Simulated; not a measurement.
# Cl3PbCs, r2SCAN: a self-consistent calculation at fixed positions

Program: an electronic-structure code (development build), plane waves with its own PAW datasets. The cell is a known structure type with other elements put in, at an estimated volume. It was generated, and needn't be a real material.

## Input

Lengths are in Å, energies in eV and positions fractional. Keys for the starting density, mixing and convergence are left out.

```yaml
crystal:
  lattice:
    - [5.715238, 0.0, 0.0]
    - [0.0, 5.715238, 0.0]
    - [0.0, 0.0, 5.715238]
  atoms:
    - { symbol: Cl, position: [0.0, 0.5, 0.5] }
    - { symbol: Cl, position: [0.5, 0.0, 0.5] }
    - { symbol: Cl, position: [0.5, 0.5, 0.0] }
    - { symbol: Pb, position: [0.5, 0.5, 0.5] }
    - { symbol: Cs, position: [0.0, 0.0, 0.0] }
kpoints:
  mp_grid: { grid: [3, 3, 3], shift: [0.5, 0.5, 0.5] }
magnetization:
  spin_polarized: false
scf:
  occupations: { method: fermi_dirac, width: 0.0139 }
  lower_state_search: "off"
hamiltonian:
  pseudopotentials: { kind: paw }
  xc: r2scan
basis:
  ecutwfc: 500
```

## Result

- Free energy: -20866.0893 eV per cell, -4173.2179 eV per atom (its zero depends on the PAW datasets)
- Energy extrapolated to zero smearing: -20866.0893 eV per cell
- Valence electrons: 44
- k-points at the start of the run: 4
- Spin: not polarised

Electrons near each atom are the smooth valence density's integral over a sphere (radii in Å: Cl 1.28, Pb 1.40, Cs 1.40). The spheres may overlap, only waves up to 11 Å⁻¹ are summed, and the values aren't ionic charges.

| Atom | Electrons |
|---|---|
| Cl 1 | 6.21 |
| Cl 2 | 6.21 |
| Cl 3 | 6.21 |
| Pb 4 | 11.78 |
| Cs 5 | 6.66 |

Long-wave Fourier components of the smooth valence density, as its integral over the cell times exp(-iG·r), in electrons:

| h k l | d, Å | Re | Im |
|---|---|---|---|
| 0 0 1 | 5.715 | -10.8 | 0.00 |
| 0 1 0 | 5.715 | -10.8 | 0.00 |
| 1 0 0 | 5.715 | -10.8 | 0.00 |
| 0 1 1 | 4.041 | 9.20 | 0.00 |
| 0 1 -1 | 4.041 | 9.20 | 0.00 |
| 1 0 1 | 4.041 | 9.20 | 0.00 |
| 1 0 -1 | 4.041 | 9.20 | 0.00 |
| 1 1 0 | 4.041 | 9.20 | 0.00 |
| 1 -1 0 | 4.041 | 9.20 | 0.00 |
| 1 1 1 | 3.300 | 7.46 | 0.00 |
| 1 1 -1 | 3.300 | 7.46 | 0.00 |
| 1 -1 1 | 3.300 | 7.46 | 0.00 |
| 1 -1 -1 | 3.300 | 7.46 | 0.00 |
| 0 0 2 | 2.858 | 19.6 | 0.00 |

This state isn't known to be the ground state.
